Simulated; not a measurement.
# Te8Os4, PBE: a self-consistent calculation at fixed positions

Program: an electronic-structure code (development build), plane waves with its own PAW datasets. The cell is disordered. It was generated, and needn't be a real material.

## Input

Lengths are in Å, energies in eV and positions fractional. Keys for the starting density, mixing and convergence are left out.

```yaml
crystal:
  lattice:
    - [5.765464, -0.140003, -0.276477]
    - [1.144096, 5.96263, 0.899753]
    - [-0.688197, -0.060118, 8.314354]
  atoms:
    - { symbol: Te, position: [0.927461, 0.052218, 0.381498] }
    - { symbol: Te, position: [0.753342, 0.033125, 0.951509] }
    - { symbol: Te, position: [0.534408, 0.875116, 0.228195] }
    - { symbol: Te, position: [0.229943, 0.810061, 0.943827] }
    - { symbol: Te, position: [0.141264, 0.591783, 0.490508] }
    - { symbol: Te, position: [0.074354, 0.21182, 0.71169] }
    - { symbol: Te, position: [0.427378, 0.004885, 0.535353] }
    - { symbol: Te, position: [0.455697, 0.448062, 0.798418] }
    - { symbol: Os, position: [0.643865, 0.428403, 0.490287] }
    - { symbol: Os, position: [0.833399, 0.698434, 0.732622] }
    - { symbol: Os, position: [0.203499, 0.346088, 0.214542] }
    - { symbol: Os, position: [0.67406, 0.430408, 0.138178] }
kpoints:
  mp_grid: { grid: [3, 3, 3], shift: [0.0, 0.0, 0.5] }
magnetization:
  spin_polarized: false
scf:
  occupations: { method: fermi_dirac }
  lower_state_search: "off"
hamiltonian:
  pseudopotentials: { kind: paw }
  xc: pbe
basis:
  ecutwfc: 420
```

## Result

- Free energy: -101362.8248 eV per cell, -8446.9021 eV per atom (its zero depends on the PAW datasets)
- Energy extrapolated to zero smearing: -101362.6168 eV per cell
- Valence electrons: 192
- k-points at the start of the run: 14
- Spin: not polarised

Electrons near each atom are the smooth valence density's integral over a sphere (radii in Å: Te 1.40, Os 1.40). The spheres may overlap, only waves up to 11 Å⁻¹ are summed, and the values aren't ionic charges.

| Atom | Electrons |
|---|---|
| Te 1 | 14.10 |
| Te 2 | 14.10 |
| Te 3 | 14.08 |
| Te 4 | 14.11 |
| Te 5 | 14.12 |
| Te 6 | 14.15 |
| Te 7 | 14.08 |
| Te 8 | 14.14 |
| Os 9 | 14.51 |
| Os 10 | 14.51 |
| Os 11 | 14.35 |
| Os 12 | 14.44 |

Long-wave Fourier components of the smooth valence density, as its integral over the cell times exp(-iG·r), in electrons:

| h k l | d, Å | Re | Im |
|---|---|---|---|
| 0 0 1 | 8.182 | -12.6 | 3.70 |
| 0 1 0 | 5.997 | -3.57 | -5.57 |
| 1 0 0 | 5.637 | -7.43 | 4.28 |
| 0 1 1 | 5.216 | -2.30 | 2.27 |
| 1 0 -1 | 5.012 | -10.2 | -3.75 |
| 0 1 -1 | 4.530 | 12.5 | 10.3 |
| 1 1 0 | 4.520 | 8.29 | -0.66 |
| 1 0 1 | 4.344 | -4.17 | 14.0 |
| 0 0 2 | 4.091 | -1.90 | 2.65 |
| 1 1 -1 | 3.975 | 18.0 | 2.28 |
| 1 1 1 | 3.938 | 6.81 | 7.51 |
| 1 -1 0 | 3.791 | 5.01 | 7.31 |
| 1 -1 -1 | 3.728 | -11.6 | -5.81 |
| 0 1 2 | 3.638 | 4.01 | 25.8 |

This state isn't known to be the ground state.
